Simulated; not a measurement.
# Sc6RhTe2, a composed functional: a self-consistent calculation at fixed positions

Program: an electronic-structure code (development build), plane waves with its own PAW datasets. The cell is strained, with displaced atoms. It was generated, and needn't be a real material.

## Input

Lengths are in Å, energies in eV and positions fractional. Keys for the starting density, mixing and convergence are left out.

```yaml
crystal:
  lattice:
    - [3.847507, 6.642203, 0.113219]
    - [-3.916849, 6.682238, 0.221447]
    - [-0.053818, 0.096082, 3.793811]
  atoms:
    - { symbol: Sc, position: [0.206491, 0.772344, 0.988266] }
    - { symbol: Sc, position: [0.76495, 0.031282, 0.039746] }
    - { symbol: Sc, position: [0.037735, 0.235854, 0.957935] }
    - { symbol: Sc, position: [0.614081, 0.385681, 0.427489] }
    - { symbol: Sc, position: [0.432265, 0.961339, 0.534065] }
    - { symbol: Sc, position: [0.004471, 0.603191, 0.505695] }
    - { symbol: Rh, position: [0.029441, 0.001181, 0.505279] }
    - { symbol: Te, position: [0.341522, 0.279327, 0.01782] }
    - { symbol: Te, position: [0.673543, 0.659885, 0.015004] }
kpoints:
  mp_grid: { grid: [2, 2, 3], shift: [0, 0, 0] }
magnetization:
  spin_polarized: false
scf:
  occupations: { method: fermi_dirac }
hamiltonian:
  pseudopotentials: { kind: paw }
  xc:
    exchange: pbe
    correlation: pbe
    exx: [{ coeff: 0.15, omega: 1.024 }, { coeff: 0.036 }]
basis:
  ecutwfc: 420
```

## Result

The hybrid ran on the mesh above. Its free energy and density were then corrected to a 3×3×5 mesh, by adding the change that a PBE run showed between the two meshes.

- Free energy: -33189.9320 eV per cell, -3687.7702 eV per atom (its zero depends on the PAW datasets)
- Valence electrons: 115
- k-points at the start of the run: 8
- Spin: not polarised

Electrons near each atom are the smooth valence density's integral over a sphere (radii in Å: Sc 1.40, Rh 1.40, Te 1.40). The spheres may overlap, only waves up to 11 Å⁻¹ are summed, and the values aren't ionic charges.

| Atom | Electrons |
|---|---|
| Sc 1 | 9.77 |
| Sc 2 | 9.66 |
| Sc 3 | 9.78 |
| Sc 4 | 9.49 |
| Sc 5 | 9.60 |
| Sc 6 | 9.47 |
| Rh 7 | 16.53 |
| Te 8 | 14.36 |
| Te 9 | 14.30 |

Long-wave Fourier components of the smooth valence density, as its integral over the cell times exp(-iG·r), in electrons:

| h k l | d, Å | Re | Im |
|---|---|---|---|
| 0 1 0 | 6.732 | 11.5 | -2.25 |
| 1 0 0 | 6.678 | 7.52 | -2.03 |
| 1 1 0 | 6.656 | 3.35 | -4.42 |
| 1 -1 0 | 3.881 | 16.4 | -9.25 |
| 1 2 0 | 3.868 | 20.5 | 0.99 |
| 2 1 0 | 3.837 | 19.1 | 2.94 |
| 0 0 1 | 3.789 | 10.0 | -2.66 |
| 0 1 1 | 3.374 | -9.29 | -1.02 |
| 1 1 1 | 3.366 | -7.72 | -1.96 |
| 0 2 0 | 3.366 | -0.62 | -4.32 |
| 2 0 0 | 3.339 | 6.53 | -10.8 |
| 2 2 0 | 3.328 | 10.4 | 1.89 |
| 1 0 1 | 3.297 | -3.69 | 4.40 |
| 1 0 -1 | 3.294 | -13.8 | -4.26 |

This state isn't known to be the ground state.
